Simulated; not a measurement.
# ThRh3, r2SCAN: a self-consistent calculation at fixed positions

Program: an electronic-structure code (development build), plane waves with its own PAW datasets. The cell is a known structure type with other elements put in, at an estimated volume. It was generated, and needn't be a real material.

## Input

Lengths are in Å, energies in eV and positions fractional. Keys for the starting density, mixing and convergence are left out.

```yaml
crystal:
  lattice:
    - [4.209465, 0.0, 0.0]
    - [0.0, 4.209465, 0.0]
    - [0.0, 0.0, 4.209465]
  atoms:
    - { symbol: Th, position: [0.0, 0.0, 0.0] }
    - { symbol: Rh, position: [0.0, 0.5, 0.5] }
    - { symbol: Rh, position: [0.5, 0.0, 0.5] }
    - { symbol: Rh, position: [0.5, 0.5, 0.0] }
kpoints:
  mp_grid: { grid: [4, 4, 4], shift: [0.0, 0.0, 0.0] }
magnetization:
  spin_polarized: false
scf:
  occupations: { method: tetrahedron }
  lower_state_search: "off"
hamiltonian:
  pseudopotentials: { kind: paw }
  xc: r2scan
basis:
  ecutwfc: 500
```

## Result

- Free energy: -32493.1173 eV per cell, -8123.2793 eV per atom (its zero depends on the PAW datasets)
- Valence electrons: 63
- k-points at the start of the run: 10
- Spin: not polarised

Electrons near each atom are the smooth valence density's integral over a sphere (radii in Å: Th 1.40, Rh 1.40). The spheres may overlap, only waves up to 11 Å⁻¹ are summed, and the values aren't ionic charges.

| Atom | Electrons |
|---|---|
| Th 1 | 8.69 |
| Rh 2 | 16.23 |
| Rh 3 | 16.23 |
| Rh 4 | 16.23 |

Long-wave Fourier components of the smooth valence density, as its integral over the cell times exp(-iG·r), in electrons:

| h k l | d, Å | Re | Im |
|---|---|---|---|
| 0 0 1 | 4.210 | -6.84 | 0.00 |
| 0 1 0 | 4.210 | -6.84 | 0.00 |
| 1 0 0 | 4.210 | -6.84 | 0.00 |
| 0 1 1 | 2.977 | -6.91 | 0.00 |
| 0 1 -1 | 2.977 | -6.91 | 0.00 |
| 1 0 1 | 2.977 | -6.91 | 0.00 |
| 1 0 -1 | 2.977 | -6.91 | 0.00 |
| 1 1 0 | 2.977 | -6.91 | 0.00 |
| 1 -1 0 | 2.977 | -6.91 | 0.00 |
| 1 1 1 | 2.430 | 28.3 | 0.00 |
| 1 1 -1 | 2.430 | 28.3 | 0.00 |
| 1 -1 1 | 2.430 | 28.3 | 0.00 |
| 1 -1 -1 | 2.430 | 28.3 | 0.00 |
| 0 0 2 | 2.105 | 22.9 | 0.00 |

This state isn't known to be the ground state.
